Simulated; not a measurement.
# K2NaF6Ta, HSE06: a self-consistent calculation at fixed positions

Program: an electronic-structure code (development build), plane waves with its own PAW datasets. The cell is a known structure type with other elements put in, at an estimated volume. It was generated, and needn't be a real material.

## Input

Lengths are in Å, energies in eV and positions fractional. Keys for the starting density, mixing and convergence are left out.

```yaml
crystal:
  lattice:
    - [0.0, 4.246108, 4.246108]
    - [4.246108, 0.0, 4.246108]
    - [4.246108, 4.246108, 0.0]
  atoms:
    - { symbol: K, position: [0.25, 0.25, 0.25] }
    - { symbol: K, position: [0.75, 0.75, 0.75] }
    - { symbol: Na, position: [0.5, 0.5, 0.5] }
    - { symbol: F, position: [0.76, 0.24, 0.24] }
    - { symbol: F, position: [0.24, 0.76, 0.24] }
    - { symbol: F, position: [0.24, 0.76, 0.76] }
    - { symbol: F, position: [0.76, 0.24, 0.76] }
    - { symbol: F, position: [0.24, 0.24, 0.76] }
    - { symbol: F, position: [0.76, 0.76, 0.24] }
    - { symbol: Ta, position: [0.0, 0.0, 0.0] }
kpoints:
  mp_grid: { grid: [2, 2, 2], shift: [0, 0, 0] }
magnetization:
  spin_polarized: false
scf:
  occupations: { method: fermi_dirac }
hamiltonian:
  pseudopotentials: { kind: paw }
  xc: hse06
basis:
  ecutwfc: 420
```

## Result

The hybrid ran on the mesh above. Its free energy and density were then corrected to a 4×4×4 mesh, by adding the change that a PBE run showed between the two meshes.

- Free energy: -19354.5920 eV per cell, -1935.4592 eV per atom (its zero depends on the PAW datasets)
- Valence electrons: 82
- k-points at the start of the run: 3
- Spin: not polarised

Electrons near each atom are the smooth valence density's integral over a sphere (radii in Å: K 1.40, Na 1.40, F 0.96, Ta 1.40). The spheres may overlap, only waves up to 11 Å⁻¹ are summed, and the values aren't ionic charges.

| Atom | Electrons |
|---|---|
| K 1 | 7.80 |
| K 2 | 7.80 |
| Na 3 | 8.58 |
| F 4 | 6.77 |
| F 5 | 6.77 |
| F 6 | 6.77 |
| F 7 | 6.77 |
| F 8 | 6.77 |
| F 9 | 6.77 |
| Ta 10 | 11.60 |

Long-wave Fourier components of the smooth valence density, as its integral over the cell times exp(-iG·r), in electrons:

| h k l | d, Å | Re | Im |
|---|---|---|---|
| 0 1 0 | 4.903 | 4.24 | 0.00 |
| 1 0 0 | 4.903 | 4.24 | 0.00 |
| 1 1 1 | 4.903 | 4.24 | 0.00 |
| 0 0 1 | 4.903 | 4.24 | 0.00 |
| 0 1 1 | 4.246 | 16.2 | 0.00 |
| 1 0 1 | 4.246 | 16.2 | 0.00 |
| 1 1 0 | 4.246 | 16.2 | 0.00 |
| 1 -1 0 | 3.002 | 12.4 | 0.00 |
| 0 1 -1 | 3.002 | 12.4 | 0.00 |
| 1 0 -1 | 3.002 | 12.4 | 0.00 |
| 1 1 2 | 3.002 | 12.4 | 0.00 |
| 1 2 1 | 3.002 | 12.4 | 0.00 |
| 2 1 1 | 3.002 | 12.4 | 0.00 |
| 0 1 2 | 2.561 | -1.46 | 0.00 |

This state isn't known to be the ground state.
